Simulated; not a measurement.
# Ni3B6Yb2Cl6ReH, PBE: a self-consistent calculation at fixed positions

Program: an electronic-structure code (development build), plane waves with its own PAW datasets. The cell is a stack of two films. It was generated, and needn't be a real material.

## Input

Lengths are in Å, energies in eV and positions fractional. Keys for the starting density, mixing and convergence are left out.

```yaml
crystal:
  lattice:
    - [5.892228, 0.011584, -0.215097]
    - [-0.671846, -5.934003, 0.001982]
    - [-0.349763, 0.036204, 9.33346]
  atoms:
    - { symbol: Ni, position: [0.448009, 0.402948, 0.255961] }
    - { symbol: Ni, position: [0.968911, 0.941896, 0.270328] }
    - { symbol: B, position: [0.281296, 0.566268, 0.080218] }
    - { symbol: B, position: [0.147787, 0.793361, 0.097501] }
    - { symbol: B, position: [0.593509, 0.260754, 0.100305] }
    - { symbol: B, position: [0.798951, 0.105981, 0.083945] }
    - { symbol: B, position: [0.587361, 0.549736, 0.08458] }
    - { symbol: B, position: [0.8544, 0.802258, 0.09813] }
    - { symbol: Yb, position: [0.946078, 0.44023, 0.260786] }
    - { symbol: Yb, position: [0.49355, 0.888978, 0.263692] }
    - { symbol: Ni, position: [0.22555, 0.188164, 0.092369] }
    - { symbol: Cl, position: [0.671698, 0.256626, 0.718904] }
    - { symbol: Cl, position: [0.005882, 0.402813, 0.458159] }
    - { symbol: Cl, position: [0.070297, 0.995543, 0.63222] }
    - { symbol: Cl, position: [0.789869, 0.832426, 0.970588] }
    - { symbol: Cl, position: [0.594883, 0.799558, 0.569053] }
    - { symbol: Cl, position: [0.533728, 0.198202, 0.392983] }
    - { symbol: Re, position: [0.804256, 0.095274, 0.515747] }
    - { symbol: H, position: [0.225698, 0.544438, 0.834444] }
kpoints:
  mp_grid: { grid: [3, 3, 2], shift: [0.5, 0.5, 0.0] }
magnetization:
  spin_polarized: false
scf:
  occupations: { method: fermi_dirac }
  lower_state_search: "off"
hamiltonian:
  pseudopotentials: { kind: paw }
  xc: pbe
basis:
  ecutwfc: 420
```

## Result

- Free energy: -63385.3100 eV per cell, -3336.0689 eV per atom (its zero depends on the PAW datasets)
- Energy extrapolated to zero smearing: -63385.0631 eV per cell
- Valence electrons: 178
- k-points at the start of the run: 10
- Spin: not polarised

Electrons near each atom are the smooth valence density's integral over a sphere (radii in Å: Ni 1.38, B 1.15, Yb 1.40, Cl 1.28, Re 1.40, H 0.66). The spheres may overlap, only waves up to 11 Å⁻¹ are summed, and the values aren't ionic charges.

| Atom | Electrons |
|---|---|
| Ni 1 | 18.83 |
| Ni 2 | 17.93 |
| B 3 | 2.94 |
| B 4 | 3.02 |
| B 5 | 3.20 |
| B 6 | 3.05 |
| B 7 | 3.00 |
| B 8 | 5.02 |
| Yb 9 | 23.04 |
| Yb 10 | 22.46 |
| Ni 11 | 17.68 |
| Cl 12 | 6.23 |
| Cl 13 | 7.25 |
| Cl 14 | 6.58 |
| Cl 15 | 7.14 |
| Cl 16 | 6.45 |
| Cl 17 | 7.31 |
| Re 18 | 14.92 |
| H 19 | 0.45 |

Long-wave Fourier components of the smooth valence density, as its integral over the cell times exp(-iG·r), in electrons:

| h k l | d, Å | Re | Im |
|---|---|---|---|
| 0 0 1 | 9.314 | -7.79 | -86.9 |
| 0 1 0 | 5.933 | 20.1 | -21.5 |
| 1 0 0 | 5.841 | 4.56 | 13.7 |
| 1 0 -1 | 5.123 | 6.28 | -22.9 |
| 0 1 -1 | 5.022 | -1.25 | -1.12 |
| 0 1 1 | 4.986 | -13.4 | 6.87 |
| 1 0 1 | 4.791 | -10.3 | -19.8 |
| 0 0 2 | 4.657 | -40.0 | -18.4 |
| 1 -1 0 | 4.424 | 7.31 | 12.9 |
| 1 -1 -1 | 4.076 | 20.6 | -12.7 |
| 1 1 0 | 3.942 | -8.08 | 1.78 |
| 1 -1 1 | 3.920 | 22.9 | -15.7 |
| 1 0 -2 | 3.781 | 18.9 | 5.31 |
| 1 1 -1 | 3.705 | -7.82 | -19.7 |

This state isn't known to be the ground state.
